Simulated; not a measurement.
# Ru4B4Y3C3, r2SCAN +U: a self-consistent calculation at fixed positions

Program: an electronic-structure code (development build), plane waves with its own PAW datasets. The cell is a known structure type with other elements put in, at an estimated volume. It was generated, and needn't be a real material.

## Input

Lengths are in Å, energies in eV and positions fractional. Keys for the starting density, mixing and convergence are left out.

```yaml
crystal:
  lattice:
    - [0.0, 3.68199187, 0.0]
    - [3.68199187, 0.0, 0.0]
    - [1.84099594, 1.84099594, -13.26480494]
  atoms:
    - { symbol: Ru, position: [0.10105, 0.60105, 0.7979] }
    - { symbol: Ru, position: [0.60105, 0.10105, 0.7979] }
    - { symbol: Ru, position: [0.89895, 0.39895, 0.2021] }
    - { symbol: Ru, position: [0.39895, 0.89895, 0.2021] }
    - { symbol: B, position: [0.1471, 0.1471, 0.7058] }
    - { symbol: B, position: [0.8529, 0.8529, 0.2942] }
    - { symbol: B, position: [0.5578, 0.5578, 0.8844] }
    - { symbol: B, position: [0.4422, 0.4422, 0.1156] }
    - { symbol: "Y", position: [0.0, 0.0, 0.0] }
    - { symbol: C, position: [0.2037, 0.2037, 0.5926] }
    - { symbol: C, position: [0.7963, 0.7963, 0.4074] }
    - { symbol: C, position: [0.5, 0.5, 0.0] }
    - { symbol: "Y", position: [0.29935, 0.29935, 0.4013] }
    - { symbol: "Y", position: [0.70065, 0.70065, 0.5987] }
kpoints:
  mp_grid: { grid: [5, 5, 2], shift: [0.0, 0.0, 0.5] }
magnetization:
  spin_polarized: false
scf:
  occupations: { method: gaussian, width: 0.0286 }
  lower_state_search: "off"
hamiltonian:
  pseudopotentials: { kind: paw }
  xc: r2scan
  hubbard:
    projectors: all-electron-ortho-atomic
    sites: [{ species: Ru, l: d, u_eff: 3.14 }]
basis:
  ecutwfc: 500
```

## Result

- Free energy: -36516.2691 eV per cell, -2608.3049 eV per atom (its zero depends on the PAW datasets)
- Energy extrapolated to zero smearing: -36516.2675 eV per cell
- Valence electrons: 121
- k-points at the start of the run: 15
- Spin: not polarised

Electrons near each atom are the smooth valence density's integral over a sphere (radii in Å: Ru 1.40, B 1.15, Y 1.40, C 1.06). The spheres may overlap, only waves up to 11 Å⁻¹ are summed, and the values aren't ionic charges.

| Atom | Electrons |
|---|---|
| Ru 1 | 15.71 |
| Ru 2 | 15.71 |
| Ru 3 | 15.71 |
| Ru 4 | 15.71 |
| B 5 | 3.46 |
| B 6 | 3.46 |
| B 7 | 3.46 |
| B 8 | 3.46 |
| Y 9 | 8.84 |
| C 10 | 3.91 |
| C 11 | 3.91 |
| C 12 | 4.17 |
| Y 13 | 8.86 |
| Y 14 | 8.86 |

Eigenvalues of the Hubbard occupation matrices (for one spin):

- Ru 1 4d: 0.66 0.71 0.72 0.74 0.85
- Ru 2 4d: 0.66 0.71 0.72 0.74 0.85
- Ru 3 4d: 0.66 0.71 0.72 0.74 0.85
- Ru 4 4d: 0.66 0.71 0.72 0.74 0.85

Long-wave Fourier components of the smooth valence density, as its integral over the cell times exp(-iG·r), in electrons:

| h k l | d, Å | Re | Im |
|---|---|---|---|
| 0 0 1 | 13.265 | 11.9 | 0.00 |
| 0 0 2 | 6.632 | -29.4 | 0.00 |
| 0 0 3 | 4.422 | -22.9 | 0.00 |
| 0 1 0 | 3.647 | 0.09 | 0.00 |
| 0 1 1 | 3.647 | 0.09 | 0.00 |
| 1 0 0 | 3.647 | 0.09 | 0.00 |
| 1 0 1 | 3.647 | 0.09 | 0.00 |
| 0 1 2 | 3.399 | 4.01 | 0.00 |
| 0 1 -1 | 3.399 | 4.02 | 0.00 |
| 1 0 2 | 3.399 | 4.01 | 0.00 |
| 1 0 -1 | 3.399 | 4.02 | 0.00 |
| 0 0 4 | 3.316 | 9.06 | 0.00 |
| 0 1 3 | 3.025 | -2.42 | 0.00 |
| 0 1 -2 | 3.025 | -2.42 | 0.00 |

This state isn't known to be the ground state.
